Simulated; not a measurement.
# CaCoO2, r2SCAN: a self-consistent calculation at fixed positions

Program: an electronic-structure code (development build), plane waves with its own PAW datasets. The cell is a known structure type with other elements put in, at an estimated volume. It was generated, and needn't be a real material.

## Input

Lengths are in Å, energies in eV and positions fractional. Keys for the starting density, mixing and convergence are left out.

```yaml
crystal:
  lattice:
    - [3.934621, 0.0, 0.0]
    - [0.0, 3.934621, 0.0]
    - [0.0, 0.0, 3.392117]
  atoms:
    - { symbol: Ca, position: [0.5, 0.5, 0.5] }
    - { symbol: Co, position: [0.0, 0.0, 0.0] }
    - { symbol: O, position: [0.5, 0.0, 0.0] }
    - { symbol: O, position: [0.0, 0.5, 0.0] }
kpoints:
  mp_grid: { grid: [5, 5, 5], shift: [0.0, 0.0, 0.5] }
magnetization:
  spin_polarized: false
scf:
  occupations: { method: fermi_dirac, width: 0.0291 }
  lower_state_search: "off"
hamiltonian:
  pseudopotentials: { kind: paw }
  xc: r2scan
basis:
  ecutwfc: 500
```

## Result

- Free energy: -8092.6024 eV per cell, -2023.1506 eV per atom (its zero depends on the PAW datasets)
- Energy extrapolated to zero smearing: -8092.5923 eV per cell
- Valence electrons: 39
- k-points at the start of the run: 18
- Spin: not polarised

Electrons near each atom are the smooth valence density's integral over a sphere (radii in Å: Ca 1.40, Co 1.39, O 0.95). The spheres may overlap, only waves up to 11 Å⁻¹ are summed, and the values aren't ionic charges.

| Atom | Electrons |
|---|---|
| Ca 1 | 8.39 |
| Co 2 | 16.89 |
| O 3 | 5.67 |
| O 4 | 5.67 |

Long-wave Fourier components of the smooth valence density, as the integral over the cell of the density times exp(-iG·r), in electrons:

| h k l | d, Å | Re | Im |
|---|---|---|---|
| 0 1 0 | 3.935 | 7.17 | 0.00 |
| 1 0 0 | 3.935 | 7.17 | 0.00 |
| 0 0 1 | 3.392 | 16.7 | 0.00 |
| 1 1 0 | 2.782 | 8.76 | 0.00 |
| 1 -1 0 | 2.782 | 8.76 | 0.00 |
| 0 1 1 | 2.569 | 16.3 | 0.00 |
| 0 1 -1 | 2.569 | 16.3 | 0.00 |
| 1 0 1 | 2.569 | 16.3 | 0.00 |
| 1 0 -1 | 2.569 | 16.3 | 0.00 |
| 1 1 1 | 2.151 | -0.43 | 0.00 |
| 1 1 -1 | 2.151 | -0.43 | 0.00 |
| 1 -1 1 | 2.151 | -0.43 | 0.00 |
| 1 -1 -1 | 2.151 | -0.43 | 0.00 |
| 0 2 0 | 1.967 | 18.9 | 0.00 |

This state isn't known to be the ground state. Spin polarisation was switched off, and a magnetic state may lie much lower.
